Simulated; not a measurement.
# PrBNi3, a composed functional: a self-consistent calculation at fixed positions

Program: an electronic-structure code (development build), plane waves with its own PAW datasets. The cell is a known structure type with other elements put in, at an estimated volume. It was generated, and needn't be a real material.

## Input

Lengths are in Å, energies in eV and positions fractional. Keys for the starting density, mixing and convergence are left out.

```yaml
crystal:
  lattice:
    - [4.131936, 0.0, 0.0]
    - [0.0, 4.131936, 0.0]
    - [0.0, 0.0, 4.131936]
  atoms:
    - { symbol: Pr, position: [0.0, 0.0, 0.0] }
    - { symbol: B, position: [0.5, 0.5, 0.5] }
    - { symbol: Ni, position: [0.0, 0.5, 0.5] }
    - { symbol: Ni, position: [0.5, 0.0, 0.5] }
    - { symbol: Ni, position: [0.5, 0.5, 0.0] }
kpoints:
  mp_grid: { grid: [4, 4, 4], shift: [0.5, 0.5, 0.5] }
magnetization:
  spin_polarized: false
scf:
  occupations: { method: cold, width: 0.0555 }
  lower_state_search: "off"
hamiltonian:
  pseudopotentials: { kind: paw }
  xc: { exchange: { pbe: 0.3, b88: 0.7 }, correlation: lda }
basis:
  ecutwfc: 420
```

## Result

- Free energy: -24808.6487 eV per cell, -4961.7297 eV per atom (its zero depends on the PAW datasets)
- Energy extrapolated to zero smearing: -24808.6448 eV per cell
- Valence electrons: 70
- k-points at the start of the run: 4
- Spin: not polarised

Electrons near each atom are the smooth valence density's integral over a sphere (radii in Å: Pr 1.40, B 1.15, Ni 1.38). The spheres may overlap, only waves up to 11 Å⁻¹ are summed, and the values aren't ionic charges.

| Atom | Electrons |
|---|---|
| Pr 1 | 10.59 |
| B 2 | 3.05 |
| Ni 3 | 17.84 |
| Ni 4 | 17.84 |
| Ni 5 | 17.84 |

Long-wave Fourier components of the smooth valence density, as its integral over the cell times exp(-iG·r), in electrons:

| h k l | d, Å | Re | Im |
|---|---|---|---|
| 0 0 1 | 4.132 | -9.40 | 0.00 |
| 0 1 0 | 4.132 | -9.40 | 0.00 |
| 1 0 0 | 4.132 | -9.40 | 0.00 |
| 0 1 1 | 2.922 | -6.74 | 0.00 |
| 0 1 -1 | 2.922 | -6.74 | 0.00 |
| 1 0 1 | 2.922 | -6.74 | 0.00 |
| 1 0 -1 | 2.922 | -6.74 | 0.00 |
| 1 1 0 | 2.922 | -6.74 | 0.00 |
| 1 -1 0 | 2.922 | -6.74 | 0.00 |
| 1 1 1 | 2.386 | 38.8 | 0.00 |
| 1 1 -1 | 2.386 | 38.8 | 0.00 |
| 1 -1 1 | 2.386 | 38.8 | 0.00 |
| 1 -1 -1 | 2.386 | 38.8 | 0.00 |
| 0 0 2 | 2.066 | 35.5 | 0.00 |

This state isn't known to be the ground state.
